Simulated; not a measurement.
# NdCu, PBE0: a self-consistent calculation at fixed positions

Program: an electronic-structure code (development build), plane waves with its own PAW datasets. The cell is a known structure type with other elements put in, at an estimated volume. It was generated, and needn't be a real material.

## Input

Lengths are in Å, energies in eV and positions fractional. Keys for the starting density, mixing and convergence are left out.

```yaml
crystal:
  lattice:
    - [3.682114, 0.0, 0.0]
    - [0.0, 3.682114, 0.0]
    - [0.0, 0.0, 3.682114]
  atoms:
    - { symbol: Nd, position: [0.0, 0.0, 0.0] }
    - { symbol: Cu, position: [0.5, 0.5, 0.5] }
kpoints:
  mp_grid: { grid: [5, 5, 5], shift: [0, 0, 0] }
magnetization:
  spin_polarized: false
scf:
  occupations: { method: methfessel_paxton, width: 0.0612 }
hamiltonian:
  pseudopotentials: { kind: paw }
  xc: pbe0
basis:
  ecutwfc: 420
```

## Result

- Free energy: -13953.2262 eV per cell, -6976.6131 eV per atom (its zero depends on the PAW datasets)
- Energy extrapolated to zero smearing: -13953.2262 eV per cell
- Valence electrons: 33
- k-points at the start of the run: 10
- Spin: not polarised

Electrons near each atom are the smooth valence density's integral over a sphere (radii in Å: Nd 1.40, Cu 1.40). The spheres may overlap, only waves up to 11 Å⁻¹ are summed, and the values aren't ionic charges.

| Atom | Electrons |
|---|---|
| Nd 1 | 11.46 |
| Cu 2 | 18.41 |

Long-wave Fourier components of the smooth valence density, as the integral over the cell of the density times exp(-iG·r), in electrons:

| h k l | d, Å | Re | Im |
|---|---|---|---|
| 0 0 1 | 3.682 | -7.75 | 0.00 |
| 0 1 0 | 3.682 | -7.75 | 0.00 |
| 1 0 0 | 3.682 | -7.75 | 0.00 |
| 0 1 1 | 2.604 | 19.0 | 0.00 |
| 0 1 -1 | 2.604 | 19.0 | 0.00 |
| 1 0 1 | 2.604 | 19.0 | 0.00 |
| 1 0 -1 | 2.604 | 19.0 | 0.00 |
| 1 1 0 | 2.604 | 19.0 | 0.00 |
| 1 -1 0 | 2.604 | 19.0 | 0.00 |
| 1 1 1 | 2.126 | -8.04 | 0.00 |
| 1 1 -1 | 2.126 | -8.05 | 0.00 |
| 1 -1 1 | 2.126 | -8.05 | 0.00 |
| 1 -1 -1 | 2.126 | -8.05 | 0.00 |
| 0 0 2 | 1.841 | 13.2 | 0.00 |

This state isn't known to be the ground state. Spin polarisation was switched off, and a magnetic state may lie much lower.
